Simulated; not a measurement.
# Ti2Cr2Cl12, a composed functional: a self-consistent calculation at fixed positions

Program: an electronic-structure code (development build), plane waves with its own PAW datasets. The cell is a known structure type with other elements put in, at an estimated volume. It was generated, and needn't be a real material.

## Input

Lengths are in Å, energies in eV and positions fractional. Keys for the starting density, mixing and convergence are left out.

```yaml
crystal:
  lattice:
    - [3.15256649, 5.46040129, 0.0]
    - [-3.15256649, 5.46040129, 0.0]
    - [0.0, 0.0, 11.82764203]
  atoms:
    - { symbol: Ti, position: [0.6667, 0.6666, 0.75] }
    - { symbol: Ti, position: [0.3333, 0.3334, 0.25] }
    - { symbol: Cr, position: [0.0, 0.0, 0.75] }
    - { symbol: Cr, position: [0.0, 0.0, 0.25] }
    - { symbol: Cl, position: [0.3328, 0.9771, 0.6309] }
    - { symbol: Cl, position: [0.6901, 0.3328, 0.6309] }
    - { symbol: Cl, position: [0.9771, 0.6901, 0.6309] }
    - { symbol: Cl, position: [0.6901, 0.9771, 0.8691] }
    - { symbol: Cl, position: [0.9771, 0.3328, 0.8691] }
    - { symbol: Cl, position: [0.3328, 0.6901, 0.8691] }
    - { symbol: Cl, position: [0.6672, 0.0229, 0.3691] }
    - { symbol: Cl, position: [0.3099, 0.6672, 0.3691] }
    - { symbol: Cl, position: [0.0229, 0.3099, 0.3691] }
    - { symbol: Cl, position: [0.3099, 0.0229, 0.1309] }
    - { symbol: Cl, position: [0.0229, 0.6672, 0.1309] }
    - { symbol: Cl, position: [0.6672, 0.3099, 0.1309] }
kpoints:
  mp_grid: { grid: [4, 4, 2], shift: [0.0, 0.0, 0.0] }
magnetization:
  spin_polarized: false
scf:
  occupations: { method: fermi_dirac, width: 0.0565 }
  lower_state_search: "off"
hamiltonian:
  pseudopotentials: { kind: paw }
  xc: { exchange: r2scan, correlation: pbe }
total_charge: 2
basis:
  ecutwfc: 500
```

## Result

- Free energy: -24804.3847 eV per cell, -1550.2740 eV per atom (its zero depends on the PAW datasets)
- Energy extrapolated to zero smearing: -24804.2748 eV per cell
- Valence electrons: 134
- k-points at the start of the run: 14
- Spin: not polarised

Electrons near each atom are the smooth valence density's integral over a sphere (radii in Å: Ti 1.40, Cr 1.40, Cl 1.28). The spheres may overlap, only waves up to 11 Å⁻¹ are summed, and the values aren't ionic charges.

| Atom | Electrons |
|---|---|
| Ti 1 | 10.47 |
| Ti 2 | 10.47 |
| Cr 3 | 12.83 |
| Cr 4 | 12.83 |
| Cl 5 | 6.15 |
| Cl 6 | 6.15 |
| Cl 7 | 6.15 |
| Cl 8 | 6.15 |
| Cl 9 | 6.15 |
| Cl 10 | 6.15 |
| Cl 11 | 6.15 |
| Cl 12 | 6.15 |
| Cl 13 | 6.15 |
| Cl 14 | 6.15 |
| Cl 15 | 6.15 |
| Cl 16 | 6.15 |

Long-wave Fourier components of the smooth valence density, as its integral over the cell times exp(-iG·r), in electrons:

| h k l | d, Å | Re | Im |
|---|---|---|---|
| 0 0 2 | 5.914 | -49.5 | 0.00 |
| 0 1 0 | 5.460 | 16.8 | 0.00 |
| 1 0 0 | 5.460 | 16.8 | 0.00 |
| 1 1 0 | 5.460 | 16.8 | 0.00 |
| 0 1 1 | 4.958 | -19.4 | 0.00 |
| 0 1 -1 | 4.958 | 19.4 | 0.00 |
| 1 0 1 | 4.958 | -19.4 | 0.00 |
| 1 0 -1 | 4.958 | 19.4 | 0.00 |
| 1 1 1 | 4.958 | 19.4 | 0.00 |
| 1 1 -1 | 4.958 | -19.4 | 0.00 |
| 0 1 2 | 4.012 | -13.1 | 0.00 |
| 0 1 -2 | 4.012 | -13.1 | 0.00 |
| 1 0 2 | 4.012 | -13.1 | 0.00 |
| 1 0 -2 | 4.012 | -13.1 | 0.00 |

This state isn't known to be the ground state.
